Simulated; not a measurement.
# ISr2NS, HSE06 with spin-orbit coupling: a self-consistent calculation at fixed positions

Program: an electronic-structure code (development build), plane waves with its own PAW datasets. The cell is a crystal's, with a point defect. It was generated, and needn't be a real material.

## Input

Lengths are in Å, energies in eV and positions fractional. Keys for the starting density, mixing and convergence are left out.

```yaml
crystal:
  lattice:
    - [4.312615, 0.052105, 0.012792]
    - [-2.111183, 3.643096, -0.009648]
    - [-0.005537, -2.453301, 8.123139]
  atoms:
    - { symbol: I, position: [0.971597, 0.002332, 0.008878] }
    - { symbol: Sr, position: [0.225216, 0.458087, 0.668296] }
    - { symbol: Sr, position: [0.780292, 0.560164, 0.312984] }
    - { symbol: "N", position: [0.507552, 0.992486, 0.485453] }
    - { symbol: S, position: [0.675766, 0.376741, 0.933726] }
kpoints:
  mp_grid: { grid: [3, 3, 1], shift: [0, 0, 0] }
magnetization:
  noncollinear: true
  spin_orbit: true
scf:
  occupations: { method: fermi_dirac }
hamiltonian:
  pseudopotentials: { kind: paw_fr }
  xc: hse06
basis:
  ecutwfc: 420
```

## Result

The hybrid ran on the mesh above. Its free energy and density were then corrected to a 5×5×3 mesh, by adding the change that a PBE run showed between the two meshes.

- Free energy: -15893.5844 eV per cell, -3178.7169 eV per atom (its zero depends on the PAW datasets)
- Valence electrons: 48
- k-points at the start of the run: 5
- Spin: spinor wavefunctions, with every site's spin moment under 0.01 μB

Electrons near each atom are the smooth valence density's integral over a sphere (radii in Å: I 1.40, Sr 1.40, N 1.02, S 1.32). The spheres may overlap, only waves up to 11 Å⁻¹ are summed, and the values aren't ionic charges.

| Atom | Electrons |
|---|---|
| I 1 | 15.36 |
| Sr 2 | 7.98 |
| Sr 3 | 8.01 |
| N 4 | 4.52 |
| S 5 | 5.66 |

Long-wave Fourier components of the smooth valence density, as its integral over the cell times exp(-iG·r), in electrons:

| h k l | d, Å | Re | Im |
|---|---|---|---|
| 0 0 1 | 8.121 | 7.86 | 0.38 |
| 0 0 2 | 4.060 | 11.8 | 1.40 |
| 1 0 0 | 3.716 | 7.76 | 5.49 |
| 1 -1 0 | 3.634 | 7.87 | -0.64 |
| 0 1 -1 | 3.628 | 5.66 | -0.70 |
| 1 0 -1 | 3.586 | 4.41 | 6.35 |
| 1 -1 1 | 3.527 | 5.28 | -2.82 |
| 0 1 0 | 3.511 | 2.64 | -1.82 |
| 1 0 1 | 3.204 | 20.2 | 3.73 |
| 0 1 -2 | 3.145 | 19.3 | -0.60 |
| 1 -1 -1 | 3.140 | 20.0 | -0.46 |
| 1 0 -2 | 2.969 | 13.2 | 5.15 |
| 1 -1 2 | 2.944 | 13.9 | -0.69 |
| 0 1 1 | 2.928 | 11.9 | -3.67 |

This state isn't known to be the ground state.
